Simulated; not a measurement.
# Sb4, PBE: a self-consistent calculation at fixed positions

Program: an electronic-structure code (development build), plane waves with its own PAW datasets. The cell is a known structure type with other elements put in, at an estimated volume. It was generated, and needn't be a real material.

## Input

Lengths are in Å, energies in eV and positions fractional. Keys for the starting density, mixing and convergence are left out.

```yaml
crystal:
  lattice:
    - [-3.22643, 0.0, 2.167078]
    - [0.0, -8.436124, 0.0]
    - [3.22643, 0.0, 2.167078]
  atoms:
    - { symbol: Sb, position: [0.135, 0.89, 0.135] }
    - { symbol: Sb, position: [0.635, 0.61, 0.635] }
    - { symbol: Sb, position: [0.865, 0.11, 0.865] }
    - { symbol: Sb, position: [0.365, 0.39, 0.365] }
kpoints:
  mp_grid: { grid: [5, 2, 5], shift: [0.0, 0.5, 0.0] }
magnetization:
  spin_polarized: false
scf:
  occupations: { method: fermi_dirac }
  lower_state_search: "off"
hamiltonian:
  pseudopotentials: { kind: paw }
  xc: pbe
basis:
  ecutwfc: 420
```

## Result

- Free energy: -25930.9604 eV per cell, -6482.7401 eV per atom (its zero depends on the PAW datasets)
- Energy extrapolated to zero smearing: -25930.9225 eV per cell
- Valence electrons: 60
- k-points at the start of the run: 9
- Spin: not polarised

Electrons near each atom are the smooth valence density's integral over a sphere (radii in Å: Sb 1.40). The spheres may overlap, only waves up to 11 Å⁻¹ are summed, and the values aren't ionic charges.

| Atom | Electrons |
|---|---|
| Sb 1 | 13.40 |
| Sb 2 | 13.40 |
| Sb 3 | 13.40 |
| Sb 4 | 13.40 |

Long-wave Fourier components of the smooth valence density, as its integral over the cell times exp(-iG·r), in electrons:

| h k l | d, Å | Re | Im |
|---|---|---|---|
| 0 2 0 | 4.218 | 8.38 | 0.00 |
| 0 1 1 | 3.309 | 19.6 | 0.00 |
| 0 1 -1 | 3.309 | 19.6 | 0.00 |
| 1 1 0 | 3.309 | 19.6 | 0.00 |
| 1 -1 0 | 3.309 | 19.6 | 0.00 |
| 1 0 -1 | 3.226 | 37.6 | 0.00 |
| 0 2 1 | 2.737 | 24.0 | 0.00 |
| 0 2 -1 | 2.737 | -24.0 | 0.00 |
| 1 2 0 | 2.737 | 24.0 | 0.00 |
| 1 -2 0 | 2.737 | -24.0 | 0.00 |
| 1 2 -1 | 2.563 | 5.80 | 0.00 |
| 1 -2 -1 | 2.563 | 5.80 | 0.00 |
| 0 3 1 | 2.216 | -8.14 | 0.00 |
| 0 3 -1 | 2.216 | -8.14 | 0.00 |

This state isn't known to be the ground state.
